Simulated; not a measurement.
# K3Zn2As4, PBEsol: a self-consistent calculation at fixed positions

Program: an electronic-structure code (development build), plane waves with its own PAW datasets. The cell is a known structure type with other elements put in, at an estimated volume, with no exact symmetry. It was generated, and needn't be a real material.

## Input

Lengths are in Å, energies in eV and positions fractional. Keys for the starting density, mixing and convergence are left out.

```yaml
crystal:
  lattice:
    - [0.01985183, 4.56590185, -0.01147722]
    - [8.57195781, -2.24561485, 0.01834167]
    - [2.87185962, 0.02949277, -6.78399667]
  atoms:
    - { symbol: K, position: [0.149545, 0.280712, 0.418443] }
    - { symbol: K, position: [0.860033, 0.717767, 0.571266] }
    - { symbol: K, position: [0.01313, 0.994118, 0.00432] }
    - { symbol: Zn, position: [0.331622, 0.656173, 0.961119] }
    - { symbol: Zn, position: [0.669719, 0.328261, 0.040436] }
    - { symbol: As, position: [0.219334, 0.420077, 0.833833] }
    - { symbol: As, position: [0.815978, 0.588069, 0.149106] }
    - { symbol: As, position: [0.501398, 0.971578, 0.676255] }
    - { symbol: As, position: [0.505536, 0.019033, 0.320324] }
kpoints:
  mp_grid: { grid: [4, 3, 3], shift: [0.5, 0.5, 0.0] }
magnetization:
  spin_polarized: false
scf:
  occupations: { method: fermi_dirac }
  lower_state_search: "off"
hamiltonian:
  pseudopotentials: { kind: paw }
  xc: pbesol
basis:
  ecutwfc: 420
```

## Result

- Free energy: -30363.6279 eV per cell, -3373.7364 eV per atom (its zero depends on the PAW datasets)
- Energy extrapolated to zero smearing: -30363.5187 eV per cell
- Valence electrons: 111
- k-points at the start of the run: 18
- Spin: not polarised

Electrons near each atom are the smooth valence density's integral over a sphere (radii in Å: K 1.40, Zn 1.40, As 1.40). The spheres may overlap, only waves up to 11 Å⁻¹ are summed, and the values aren't ionic charges.

| Atom | Electrons |
|---|---|
| K 1 | 7.83 |
| K 2 | 7.84 |
| K 3 | 7.87 |
| Zn 4 | 11.16 |
| Zn 5 | 11.09 |
| As 6 | 13.89 |
| As 7 | 13.91 |
| As 8 | 13.87 |
| As 9 | 13.89 |

Long-wave Fourier components of the smooth valence density, as its integral over the cell times exp(-iG·r), in electrons:

| h k l | d, Å | Re | Im |
|---|---|---|---|
| 0 1 0 | 7.908 | -3.26 | 1.16 |
| 0 0 1 | 6.788 | 18.4 | -0.08 |
| 0 1 1 | 6.562 | -29.1 | -1.44 |
| 1 0 0 | 4.394 | -12.2 | -1.02 |
| 1 -1 0 | 4.380 | -13.5 | 0.21 |
| 0 1 -1 | 4.378 | -20.1 | 1.49 |
| 0 2 1 | 4.199 | -12.9 | -0.77 |
| 0 2 0 | 3.954 | 19.6 | 0.20 |
| 1 0 1 | 3.894 | 22.9 | -2.06 |
| 1 -1 -1 | 3.865 | 24.1 | -3.38 |
| 0 1 2 | 3.680 | 5.10 | 0.76 |
| 1 -1 1 | 3.519 | -18.0 | 0.12 |
| 1 0 -1 | 3.512 | -13.2 | 1.78 |
| 1 1 1 | 3.469 | 21.0 | 2.34 |

This state isn't known to be the ground state.
